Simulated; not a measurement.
# Ho2Mo2C3, PBE: a self-consistent calculation at fixed positions

Program: an electronic-structure code (development build), plane waves with its own PAW datasets. The cell is a known structure type with other elements put in, then strained and with its atoms displaced. It was generated, and needn't be a real material.

## Input

Lengths are in Å, energies in eV and positions fractional. Keys for the starting density, mixing and convergence are left out.

```yaml
crystal:
  lattice:
    - [0.007083, 3.312569, 0.073173]
    - [5.783563, -1.643765, -0.085653]
    - [2.246531, -0.110606, -5.163921]
  atoms:
    - { symbol: Ho, position: [0.309255, 0.779815, 0.784722] }
    - { symbol: Ho, position: [0.599133, 0.190018, 0.181288] }
    - { symbol: Mo, position: [0.158274, 0.28707, 0.674541] }
    - { symbol: Mo, position: [0.780522, 0.65334, 0.37267] }
    - { symbol: C, position: [0.20607, 0.457472, 0.292609] }
    - { symbol: C, position: [0.7474, 0.511304, 0.731056] }
    - { symbol: C, position: [0.985413, 0.005505, 0.014091] }
kpoints:
  mp_grid: { grid: [6, 4, 4], shift: [0.5, 0.0, 0.0] }
magnetization:
  spin_polarized: false
scf:
  occupations: { method: fermi_dirac }
  lower_state_search: "off"
hamiltonian:
  pseudopotentials: { kind: paw }
  xc: pbe
basis:
  ecutwfc: 420
```

## Result

- Free energy: -33298.4540 eV per cell, -4756.9220 eV per atom (its zero depends on the PAW datasets)
- Energy extrapolated to zero smearing: -33297.8389 eV per cell
- Valence electrons: 82
- k-points at the start of the run: 48
- Spin: not polarised

Electrons near each atom are the smooth valence density's integral over a sphere (radii in Å: Ho 1.40, Mo 1.40, C 1.06). The spheres may overlap, only waves up to 11 Å⁻¹ are summed, and the values aren't ionic charges.

| Atom | Electrons |
|---|---|
| Ho 1 | 19.17 |
| Ho 2 | 19.21 |
| Mo 3 | 13.31 |
| Mo 4 | 13.30 |
| C 5 | 3.94 |
| C 6 | 4.16 |
| C 7 | 3.87 |

Long-wave Fourier components of the smooth valence density, as the integral over the cell of the density times exp(-iG·r), in electrons:

| h k l | d, Å | Re | Im |
|---|---|---|---|
| 0 1 0 | 5.286 | -2.52 | -1.59 |
| 0 0 1 | 5.141 | 0.43 | 2.93 |
| 0 1 1 | 4.785 | -3.09 | -5.29 |
| 1 0 0 | 3.179 | -7.34 | -3.40 |
| 1 -1 0 | 3.139 | -11.6 | -4.62 |
| 0 1 -1 | 3.107 | 24.5 | -2.57 |
| 1 -1 -1 | 2.898 | 1.65 | 0.45 |
| 0 2 1 | 2.874 | -19.7 | -6.97 |
| 1 0 1 | 2.805 | 18.6 | 5.50 |
| 0 1 2 | 2.804 | -23.7 | -5.85 |
| 0 2 0 | 2.643 | -22.8 | -6.60 |
| 1 0 -1 | 2.612 | -29.0 | -7.30 |
| 0 0 2 | 2.570 | -24.3 | -2.66 |
| 1 -1 1 | 2.504 | -21.2 | -2.76 |

This state isn't known to be the ground state. Spin polarisation was switched off, and a magnetic state may lie much lower.
